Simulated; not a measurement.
# Pt4Tl2Na6, r2SCAN: a self-consistent calculation at fixed positions

Program: an electronic-structure code (development build), plane waves with its own PAW datasets. The cell is a known structure type with other elements put in, then strained and with its atoms displaced. It was generated, and needn't be a real material.

## Input

Lengths are in Å, energies in eV and positions fractional. Keys for the starting density, mixing and convergence are left out.

```yaml
crystal:
  lattice:
    - [-0.000819, 0.017564, 6.323417]
    - [5.871765, -0.016843, -0.000755]
    - [2.919479, 5.837264, -3.145917]
  atoms:
    - { symbol: Pt, position: [0.145014, 0.142452, 0.263825] }
    - { symbol: Pt, position: [0.860998, 0.855119, 0.728805] }
    - { symbol: Pt, position: [0.38458, 0.398069, 0.743809] }
    - { symbol: Pt, position: [0.662131, 0.594063, 0.275668] }
    - { symbol: Tl, position: [0.003186, 0.015302, 0.997632] }
    - { symbol: Tl, position: [0.506449, 0.000183, 0.011611] }
    - { symbol: Na, position: [0.491227, 0.757159, 0.483277] }
    - { symbol: Na, position: [0.017344, 0.228206, 0.520514] }
    - { symbol: Na, position: [0.498778, 0.242847, 0.51113] }
    - { symbol: Na, position: [0.003898, 0.750966, 0.485533] }
    - { symbol: Na, position: [0.245495, 0.502555, 0.992328] }
    - { symbol: Na, position: [0.748618, 0.518706, 0.977493] }
kpoints:
  mp_grid: { grid: [3, 4, 3], shift: [0.0, 0.0, 0.0] }
magnetization:
  spin_polarized: false
scf:
  occupations: { method: fermi_dirac }
  lower_state_search: "off"
hamiltonian:
  pseudopotentials: { kind: paw }
  xc: r2scan
basis:
  ecutwfc: 500
```

## Result

- Free energy: -81986.6046 eV per cell, -6832.2170 eV per atom (its zero depends on the PAW datasets)
- Energy extrapolated to zero smearing: -81986.5423 eV per cell
- Valence electrons: 152
- k-points at the start of the run: 19
- Spin: not polarised

Electrons near each atom are the smooth valence density's integral over a sphere (radii in Å: Pt 1.40, Tl 1.40, Na 1.40). The spheres may overlap, only waves up to 11 Å⁻¹ are summed, and the values aren't ionic charges.

| Atom | Electrons |
|---|---|
| Pt 1 | 17.54 |
| Pt 2 | 17.36 |
| Pt 3 | 17.49 |
| Pt 4 | 17.41 |
| Tl 5 | 12.01 |
| Tl 6 | 12.06 |
| Na 7 | 8.84 |
| Na 8 | 8.79 |
| Na 9 | 8.81 |
| Na 10 | 8.82 |
| Na 11 | 8.72 |
| Na 12 | 8.82 |

Long-wave Fourier components of the smooth valence density, as its integral over the cell times exp(-iG·r), in electrons:

| h k l | d, Å | Re | Im |
|---|---|---|---|
| 0 0 1 | 5.854 | -1.24 | 1.05 |
| 1 0 0 | 5.577 | -0.14 | 1.22 |
| 1 0 -1 | 5.551 | 1.21 | 1.12 |
| 0 1 0 | 5.261 | 0.55 | -0.33 |
| 0 1 1 | 5.237 | 0.06 | -3.53 |
| 1 -1 -1 | 4.303 | 0.53 | -0.07 |
| 1 1 0 | 4.302 | -4.80 | -0.85 |
| 1 -1 0 | 3.481 | 49.8 | -4.05 |
| 1 1 -1 | 3.467 | 47.0 | -3.43 |
| 1 1 1 | 3.466 | -47.8 | 4.26 |
| 1 -1 -2 | 3.454 | -49.3 | 2.70 |
| 1 0 1 | 3.329 | -1.19 | -1.55 |
| 1 0 -2 | 3.313 | 1.40 | -1.00 |
| 0 1 -1 | 3.259 | 2.15 | 0.46 |

This state isn't known to be the ground state.
